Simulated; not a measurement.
# Rh5Cr6As6, LDA: a self-consistent calculation at fixed positions

Program: an electronic-structure code (development build), plane waves with its own PAW datasets. The cell is a crystal's, with a point defect. It was generated, and needn't be a real material.

## Input

Lengths are in Å, energies in eV and positions fractional. Keys for the starting density, mixing and convergence are left out.

```yaml
crystal:
  lattice:
    - [6.072009, 0.220164, 0.10439]
    - [-2.784541, 5.469298, 3.703225]
    - [2.906133, -5.352532, 3.633983]
  atoms:
    - { symbol: Rh, position: [0.315895, 0.996358, 0.949842] }
    - { symbol: Rh, position: [0.207459, 0.4868, 0.507205] }
    - { symbol: Rh, position: [0.726313, 0.322247, 0.609393] }
    - { symbol: Rh, position: [0.009707, 0.650831, 0.37426] }
    - { symbol: Rh, position: [0.031682, 0.184605, 0.873835] }
    - { symbol: Cr, position: [0.573833, 0.213497, 0.203014] }
    - { symbol: Cr, position: [0.547717, 0.745412, 0.727322] }
    - { symbol: Cr, position: [0.37137, 0.441466, 0.065125] }
    - { symbol: Cr, position: [0.42446, 0.960161, 0.535142] }
    - { symbol: Cr, position: [0.011206, 0.068417, 0.473677] }
    - { symbol: Cr, position: [0.985313, 0.527563, 0.937138] }
    - { symbol: As, position: [0.011969, 0.279715, 0.248382] }
    - { symbol: As, position: [0.03764, 0.766986, 0.740253] }
    - { symbol: As, position: [0.330974, 0.827206, 0.157799] }
    - { symbol: As, position: [0.365402, 0.318747, 0.687528] }
    - { symbol: As, position: [0.66319, 0.651357, 0.304633] }
    - { symbol: As, position: [0.674404, 0.107173, 0.793127] }
kpoints:
  mp_grid: { grid: [4, 3, 3], shift: [0.5, 0.5, 0.5] }
magnetization:
  spin_polarized: false
scf:
  occupations: { method: fermi_dirac }
  lower_state_search: "off"
hamiltonian:
  pseudopotentials: { kind: paw }
  xc: lda
basis:
  ecutwfc: 420
```

## Result

- Free energy: -79967.3271 eV per cell, -4703.9604 eV per atom (its zero depends on the PAW datasets)
- Energy extrapolated to zero smearing: -79966.9085 eV per cell
- Valence electrons: 259
- k-points at the start of the run: 18
- Spin: not polarised

Electrons near each atom are the smooth valence density's integral over a sphere (radii in Å: Rh 1.40, Cr 1.40, As 1.40). The spheres may overlap, only waves up to 11 Å⁻¹ are summed, and the values aren't ionic charges.

| Atom | Electrons |
|---|---|
| Rh 1 | 17.19 |
| Rh 2 | 16.92 |
| Rh 3 | 17.04 |
| Rh 4 | 16.81 |
| Rh 5 | 17.08 |
| Cr 6 | 13.38 |
| Cr 7 | 13.68 |
| Cr 8 | 13.72 |
| Cr 9 | 13.69 |
| Cr 10 | 13.50 |
| Cr 11 | 13.43 |
| As 12 | 15.03 |
| As 13 | 14.79 |
| As 14 | 14.54 |
| As 15 | 15.49 |
| As 16 | 14.39 |
| As 17 | 15.51 |

Long-wave Fourier components of the smooth valence density, as its integral over the cell times exp(-iG·r), in electrons:

| h k l | d, Å | Re | Im |
|---|---|---|---|
| 0 1 0 | 6.189 | -5.08 | -17.8 |
| 0 0 1 | 6.021 | -11.4 | 17.2 |
| 0 1 -1 | 5.509 | -0.57 | -25.5 |
| 1 0 0 | 5.473 | 5.12 | -24.3 |
| 1 -1 1 | 5.159 | -4.13 | -4.66 |
| 1 0 1 | 4.746 | -10.4 | -16.1 |
| 1 -1 0 | 4.598 | -27.8 | 0.30 |
| 1 1 0 | 3.735 | -6.57 | -5.21 |
| 0 1 1 | 3.666 | 17.9 | 9.64 |
| 1 0 -1 | 3.591 | -3.58 | -9.06 |
| 1 -2 1 | 3.472 | -23.2 | 11.7 |
| 1 -1 2 | 3.470 | -10.1 | 7.08 |
| 0 2 -1 | 3.324 | 10.9 | -0.26 |
| 0 1 -2 | 3.245 | 11.3 | -11.9 |

This state isn't known to be the ground state.
